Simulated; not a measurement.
# Be2Ag4Mg2Se8, r2SCAN: a self-consistent calculation at fixed positions

Program: an electronic-structure code (development build), plane waves with its own PAW datasets. The cell is a known structure type with other elements put in, at an estimated volume. It was generated, and needn't be a real material.

## Input

Lengths are in Å, energies in eV and positions fractional. Keys for the starting density, mixing and convergence are left out.

```yaml
crystal:
  lattice:
    - [8.016302, 0.0, 0.0]
    - [0.0, 6.851101, 0.0]
    - [0.0, 0.0, 6.558792]
  atoms:
    - { symbol: Be, position: [0.0, 0.3233, 0.0018] }
    - { symbol: Be, position: [0.5, 0.6767, 0.5018] }
    - { symbol: Ag, position: [0.25326, 0.17867, 0.4933] }
    - { symbol: Ag, position: [0.24674, 0.82133, 0.9933] }
    - { symbol: Ag, position: [0.74674, 0.17867, 0.4933] }
    - { symbol: Ag, position: [0.75326, 0.82133, 0.9933] }
    - { symbol: Mg, position: [0.0, 0.6538, 0.505] }
    - { symbol: Mg, position: [0.5, 0.3462, 0.005] }
    - { symbol: Se, position: [0.23096, 0.16073, 0.12308] }
    - { symbol: Se, position: [0.26904, 0.83927, 0.62308] }
    - { symbol: Se, position: [0.76904, 0.16073, 0.12308] }
    - { symbol: Se, position: [0.73096, 0.83927, 0.62308] }
    - { symbol: Se, position: [0.0, 0.30609, 0.65144] }
    - { symbol: Se, position: [0.5, 0.69391, 0.15144] }
    - { symbol: Se, position: [0.0, 0.64227, 0.1092] }
    - { symbol: Se, position: [0.5, 0.35773, 0.6092] }
kpoints:
  mp_grid: { grid: [3, 3, 3], shift: [0.5, 0.5, 0.0] }
magnetization:
  spin_polarized: false
scf:
  occupations: { method: fermi_dirac }
  lower_state_search: "off"
hamiltonian:
  pseudopotentials: { kind: paw }
  xc: r2scan
total_charge: 1
basis:
  ecutwfc: 500
```

## Result

- Free energy: -78294.5227 eV per cell, -4893.4077 eV per atom (its zero depends on the PAW datasets)
- Energy extrapolated to zero smearing: -78294.3337 eV per cell
- Valence electrons: 227
- k-points at the start of the run: 8
- Spin: not polarised

Electrons near each atom are the smooth valence density's integral over a sphere (radii in Å: Be 1.31, Ag 1.40, Mg 1.40, Se 1.40). The spheres may overlap, only waves up to 11 Å⁻¹ are summed, and the values aren't ionic charges.

| Atom | Electrons |
|---|---|
| Be 1 | 1.82 |
| Be 2 | 1.82 |
| Ag 3 | 18.25 |
| Ag 4 | 18.25 |
| Ag 5 | 18.25 |
| Ag 6 | 18.25 |
| Mg 7 | 8.91 |
| Mg 8 | 8.91 |
| Se 9 | 15.15 |
| Se 10 | 15.15 |
| Se 11 | 15.15 |
| Se 12 | 15.15 |
| Se 13 | 15.17 |
| Se 14 | 15.17 |
| Se 15 | 15.14 |
| Se 16 | 15.14 |

Long-wave Fourier components of the smooth valence density, as its integral over the cell times exp(-iG·r), in electrons:

| h k l | d, Å | Re | Im |
|---|---|---|---|
| 0 1 0 | 6.851 | 21.2 | 0.00 |
| 1 1 0 | 5.208 | 0.00 | 2.94 |
| 1 -1 0 | 5.208 | 0.00 | -2.94 |
| 1 0 1 | 5.076 | -3.13 | 0.94 |
| 1 0 -1 | 5.076 | -3.13 | -0.94 |
| 0 1 1 | 4.738 | -0.87 | 39.6 |
| 0 1 -1 | 4.738 | 0.87 | 39.6 |
| 1 1 1 | 4.079 | 3.77 | 0.42 |
| 1 1 -1 | 4.079 | 3.77 | -0.42 |
| 1 -1 1 | 4.079 | 3.77 | 0.42 |
| 1 -1 -1 | 4.079 | 3.77 | -0.42 |
| 2 0 0 | 4.008 | -40.4 | 0.00 |
| 2 1 0 | 3.460 | -80.5 | 0.00 |
| 2 -1 0 | 3.460 | -80.5 | 0.00 |

This state isn't known to be the ground state.
